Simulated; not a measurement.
# Pr2Si2O8, PBE: a self-consistent calculation at fixed positions

Program: an electronic-structure code (development build), plane waves with its own PAW datasets. The cell is a known structure type with other elements put in, then strained and with its atoms displaced. It was generated, and needn't be a real material.

## Input

Lengths are in Å, energies in eV and positions fractional. Keys for the starting density, mixing and convergence are left out.

```yaml
crystal:
  lattice:
    - [-3.486102, 3.495425, 3.11381]
    - [3.49365, -3.466913, 3.09027]
    - [3.47058, 3.451391, -3.081794]
  atoms:
    - { symbol: Pr, position: [0.881158, 0.142642, 0.745055] }
    - { symbol: Pr, position: [0.151055, 0.896143, 0.263724] }
    - { symbol: Si, position: [0.378345, 0.638797, 0.734591] }
    - { symbol: Si, position: [0.611568, 0.351634, 0.242774] }
    - { symbol: O, position: [0.285772, 0.184226, 0.062372] }
    - { symbol: O, position: [0.206396, 0.619919, 0.933513] }
    - { symbol: O, position: [0.619118, 0.188721, 0.41882] }
    - { symbol: O, position: [0.15934, 0.259417, 0.553219] }
    - { symbol: O, position: [0.717916, 0.771977, 0.917275] }
    - { symbol: O, position: [0.80063, 0.736215, 0.426508] }
    - { symbol: O, position: [0.372361, 0.821273, 0.584906] }
    - { symbol: O, position: [0.799235, 0.384491, 0.050202] }
kpoints:
  mp_grid: { grid: [4, 4, 4], shift: [0.0, 0.0, 0.5] }
magnetization:
  spin_polarized: false
scf:
  occupations: { method: fermi_dirac }
  lower_state_search: "off"
hamiltonian:
  pseudopotentials: { kind: paw }
  xc: pbe
basis:
  ecutwfc: 420
```

## Result

- Free energy: -19693.8690 eV per cell, -1641.1558 eV per atom (its zero depends on the PAW datasets)
- Energy extrapolated to zero smearing: -19693.5678 eV per cell
- Valence electrons: 82
- k-points at the start of the run: 32
- Spin: not polarised

Electrons near each atom are the smooth valence density's integral over a sphere (radii in Å: Pr 1.40, Si 1.40, O 0.95). The spheres may overlap, only waves up to 11 Å⁻¹ are summed, and the values aren't ionic charges.

| Atom | Electrons |
|---|---|
| Pr 1 | 10.58 |
| Pr 2 | 10.57 |
| Si 3 | 6.76 |
| Si 4 | 6.90 |
| O 5 | 5.91 |
| O 6 | 5.78 |
| O 7 | 5.92 |
| O 8 | 5.78 |
| O 9 | 5.78 |
| O 10 | 5.70 |
| O 11 | 5.91 |
| O 12 | 5.74 |

Long-wave Fourier components of the smooth valence density, as its integral over the cell times exp(-iG·r), in electrons:

| h k l | d, Å | Re | Im |
|---|---|---|---|
| 1 -1 0 | 4.929 | -1.67 | -0.96 |
| 0 0 1 | 4.907 | -0.62 | 0.66 |
| 1 0 0 | 4.649 | 5.98 | -0.86 |
| 0 1 0 | 4.638 | 8.21 | -1.13 |
| 1 0 -1 | 4.627 | 6.17 | -1.33 |
| 0 1 -1 | 4.606 | -9.31 | 2.05 |
| 1 -1 -1 | 3.482 | 23.2 | -0.87 |
| 1 -1 1 | 3.473 | -23.2 | -2.46 |
| 1 1 -1 | 3.102 | -2.11 | -0.64 |
| 2 -1 0 | 2.791 | 4.59 | 3.88 |
| 2 -1 -1 | 2.788 | -5.15 | -2.21 |
| 0 1 1 | 2.785 | -7.36 | -1.15 |
| 1 0 1 | 2.785 | 1.04 | 1.07 |
| 1 -2 0 | 2.784 | 3.12 | -3.17 |

This state isn't known to be the ground state.
